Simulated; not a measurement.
# AlCu2Mn, PBE with spin-orbit coupling: a self-consistent calculation at fixed positions

Program: an electronic-structure code (development build), plane waves with its own PAW datasets. The cell is strained, with displaced atoms. It was generated, and needn't be a real material.

## Input

Lengths are in Å, energies in eV and positions fractional. Keys for the starting density, mixing and convergence are left out.

```yaml
crystal:
  lattice:
    - [0.028057, 2.953065, 3.026068]
    - [2.91255, 0.06788, 2.986246]
    - [2.946694, 2.947387, 0.033736]
  atoms:
    - { symbol: Al, position: [0.000255, 0.001422, 0.993] }
    - { symbol: Cu, position: [0.226225, 0.230117, 0.271395], spin: 1, spin_axis: [0.707, 0.70717, 0.00809] }
    - { symbol: Cu, position: [0.780795, 0.767856, 0.696413], spin: 1, spin_axis: [0.707, 0.70717, 0.00809] }
    - { symbol: Mn, position: [0.483694, 0.524913, 0.539993], spin: 4.5, spin_axis: [0.707, 0.70717, 0.00809] }
kpoints:
  mp_grid: { grid: [5, 5, 5], shift: [0.0, 0.0, 0.5] }
magnetization:
  noncollinear: true
  spin_orbit: true
scf:
  occupations: { method: gaussian, width: 0.115 }
hamiltonian:
  pseudopotentials: { kind: paw_fr }
  xc: pbe
basis:
  ecutwfc: 420
```

## Result

- Free energy: -17687.6866 eV per cell, -4421.9216 eV per atom (its zero depends on the PAW datasets)
- Energy extrapolated to zero smearing: -17687.6805 eV per cell
- Valence electrons: 56
- k-points at the start of the run: 125
- Spin: spinor wavefunctions
- Total spin moment of the cell: about (2.4, 2.4, 0.0) μB

Electrons near each atom are the smooth valence density's integral over a sphere (radii in Å: Al 1.40, Cu 1.40, Mn 1.40). The spheres may overlap, only waves up to 11 Å⁻¹ are summed, and the values aren't ionic charges. The spin moments are the program's own, under a smooth weight round each atom that overlaps its neighbours', so an atom can show some of a neighbour's spin and they needn't add up to the total.

| Atom | Electrons | Spin moment (x, y, z), μB |
|---|---|---|
| Al 1 | 2.46 | -0.04, -0.04, 0.00 |
| Cu 2 | 18.91 | 0.08, 0.08, 0.00 |
| Cu 3 | 18.91 | 0.07, 0.07, 0.00 |
| Mn 4 | 14.55 | 2.16, 2.16, 0.03 |

Long-wave Fourier components of the smooth valence density, as its integral over the cell times exp(-iG·r), in electrons:

| h k l | d, Å | Re | Im |
|---|---|---|---|
| 1 1 1 | 3.445 | -11.5 | 3.29 |
| 1 0 0 | 3.400 | -5.03 | -1.27 |
| 0 0 1 | 3.393 | -17.1 | 2.10 |
| 0 1 0 | 3.340 | -6.53 | 1.76 |
| 1 1 0 | 2.989 | -17.0 | -0.13 |
| 1 0 1 | 2.915 | -18.0 | -3.78 |
| 0 1 1 | 2.915 | -18.6 | -7.15 |
| 2 1 1 | 2.113 | 30.6 | -0.13 |
| 1 0 -1 | 2.089 | 28.5 | 0.06 |
| 1 2 1 | 2.084 | 29.8 | -1.35 |
| 1 1 2 | 2.084 | 29.1 | 0.14 |
| 0 1 -1 | 2.061 | 29.2 | -1.32 |
| 1 -1 0 | 2.040 | 30.2 | 1.29 |
| 2 2 1 | 1.809 | 0.57 | 2.86 |

This state isn't known to be the ground state.
